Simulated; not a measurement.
# Li3Au, PBE: a self-consistent calculation at fixed positions

Program: an electronic-structure code (development build), plane waves with its own PAW datasets. The cell matches entry 1510223 of the Crystallography Open Database, at 1.024 times its volume per atom.

## Input

Lengths are in Å, energies in eV and positions fractional. Keys for the starting density, mixing and convergence are left out.

```yaml
crystal:
  lattice:
    - [0.0, 3.175728, 3.175728]
    - [3.175728, 0.0, 3.175728]
    - [3.175728, 3.175728, 0.0]
  atoms:
    - { symbol: Li, position: [0.25, 0.25, 0.25] }
    - { symbol: Li, position: [0.75, 0.75, 0.75] }
    - { symbol: Li, position: [0.5, 0.5, 0.5] }
    - { symbol: Au, position: [0.0, 0.0, 0.0] }
kpoints:
  mp_grid: { grid: [5, 5, 5], shift: [0.0, 0.0, 0.0] }
magnetization:
  spin_polarized: false
scf:
  occupations: { method: fermi_dirac, width: 0.066 }
  lower_state_search: "off"
hamiltonian:
  pseudopotentials: { kind: paw }
  xc: pbe
basis:
  ecutwfc: 420
```

## Result

- Free energy: -13765.0554 eV per cell, -3441.2639 eV per atom (its zero depends on the PAW datasets)
- Energy extrapolated to zero smearing: -13765.0461 eV per cell
- Valence electrons: 28
- k-points at the start of the run: 10
- Spin: not polarised

Electrons near each atom are the smooth valence density's integral over a sphere (radii in Å: Li 1.40, Au 1.40). The spheres may overlap, only waves up to 11 Å⁻¹ are summed, and the values aren't ionic charges.

| Atom | Electrons |
|---|---|
| Li 1 | 2.79 |
| Li 2 | 2.79 |
| Li 3 | 2.60 |
| Au 4 | 17.80 |

Long-wave Fourier components of the smooth valence density, as its integral over the cell times exp(-iG·r), in electrons:

| h k l | d, Å | Re | Im |
|---|---|---|---|
| 1 1 1 | 3.667 | 11.6 | 0.00 |
| 0 0 1 | 3.667 | 11.6 | 0.00 |
| 0 1 0 | 3.667 | 11.6 | 0.00 |
| 1 0 0 | 3.667 | 11.6 | 0.00 |
| 0 1 1 | 3.176 | 10.3 | 0.00 |
| 1 0 1 | 3.176 | 10.3 | 0.00 |
| 1 1 0 | 3.176 | 10.3 | 0.00 |
| 1 1 2 | 2.246 | 13.1 | 0.00 |
| 1 2 1 | 2.246 | 13.1 | 0.00 |
| 1 -1 0 | 2.246 | 13.1 | 0.00 |
| 2 1 1 | 2.246 | 13.1 | 0.00 |
| 0 1 -1 | 2.246 | 13.1 | 0.00 |
| 1 0 -1 | 2.246 | 13.1 | 0.00 |
| 0 2 1 | 1.915 | 5.04 | 0.00 |

This state isn't known to be the ground state.
